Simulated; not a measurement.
# Mg2H4, PBE: a self-consistent calculation at fixed positions

Program: an electronic-structure code (development build), plane waves with its own PAW datasets. The cell matches entry 2310000 of the Crystallography Open Database, at 1.013 times its volume per atom.

## Input

Lengths are in Å, energies in eV and positions fractional. Keys for the starting density, mixing and convergence are left out.

```yaml
crystal:
  lattice:
    - [4.581922, 0.0, 0.0]
    - [0.0, 4.581922, 0.0]
    - [0.0, 0.0, 3.033823]
  atoms:
    - { symbol: Mg, position: [0.0, 0.0, 0.0] }
    - { symbol: Mg, position: [0.5, 0.5, 0.5] }
    - { symbol: H, position: [0.3051, 0.3051, 0.0] }
    - { symbol: H, position: [0.1949, 0.8051, 0.5] }
    - { symbol: H, position: [0.6949, 0.6949, 0.0] }
    - { symbol: H, position: [0.8051, 0.1949, 0.5] }
kpoints:
  mp_grid: { grid: [4, 4, 6], shift: [0.5, 0.5, 0.5] }
magnetization:
  spin_polarized: false
scf:
  occupations: { method: fermi_dirac }
  lower_state_search: "off"
hamiltonian:
  pseudopotentials: { kind: paw }
  xc: pbe
basis:
  ecutwfc: 420
```

## Result

- Free energy: -3912.1749 eV per cell, -652.0292 eV per atom (its zero depends on the PAW datasets)
- Energy extrapolated to zero smearing: -3912.1749 eV per cell
- Valence electrons: 24
- k-points at the start of the run: 9
- Spin: not polarised

Electrons near each atom are the smooth valence density's integral over a sphere (radii in Å: Mg 1.40, H 0.66). The spheres may overlap, only waves up to 11 Å⁻¹ are summed, and the values aren't ionic charges.

| Atom | Electrons |
|---|---|
| Mg 1 | 9.01 |
| Mg 2 | 9.01 |
| H 3 | 0.69 |
| H 4 | 0.69 |
| H 5 | 0.69 |
| H 6 | 0.69 |

Long-wave Fourier components of the smooth valence density, as its integral over the cell times exp(-iG·r), in electrons:

| h k l | d, Å | Re | Im |
|---|---|---|---|
| 1 1 0 | 3.240 | 15.0 | 0.00 |
| 1 -1 0 | 3.240 | 15.0 | 0.00 |
| 0 1 1 | 2.530 | 12.1 | 0.00 |
| 0 1 -1 | 2.530 | 12.1 | 0.00 |
| 1 0 1 | 2.530 | 12.1 | 0.00 |
| 1 0 -1 | 2.530 | 12.1 | 0.00 |
| 0 2 0 | 2.291 | 10.7 | 0.00 |
| 2 0 0 | 2.291 | 10.7 | 0.00 |
| 1 1 1 | 2.215 | -2.10 | 0.00 |
| 1 1 -1 | 2.215 | -2.10 | 0.00 |
| 1 -1 1 | 2.215 | 2.10 | 0.00 |
| 1 -1 -1 | 2.215 | 2.10 | 0.00 |
| 1 2 0 | 2.049 | 1.26 | 0.00 |
| 1 -2 0 | 2.049 | -1.26 | 0.00 |

This state isn't known to be the ground state.
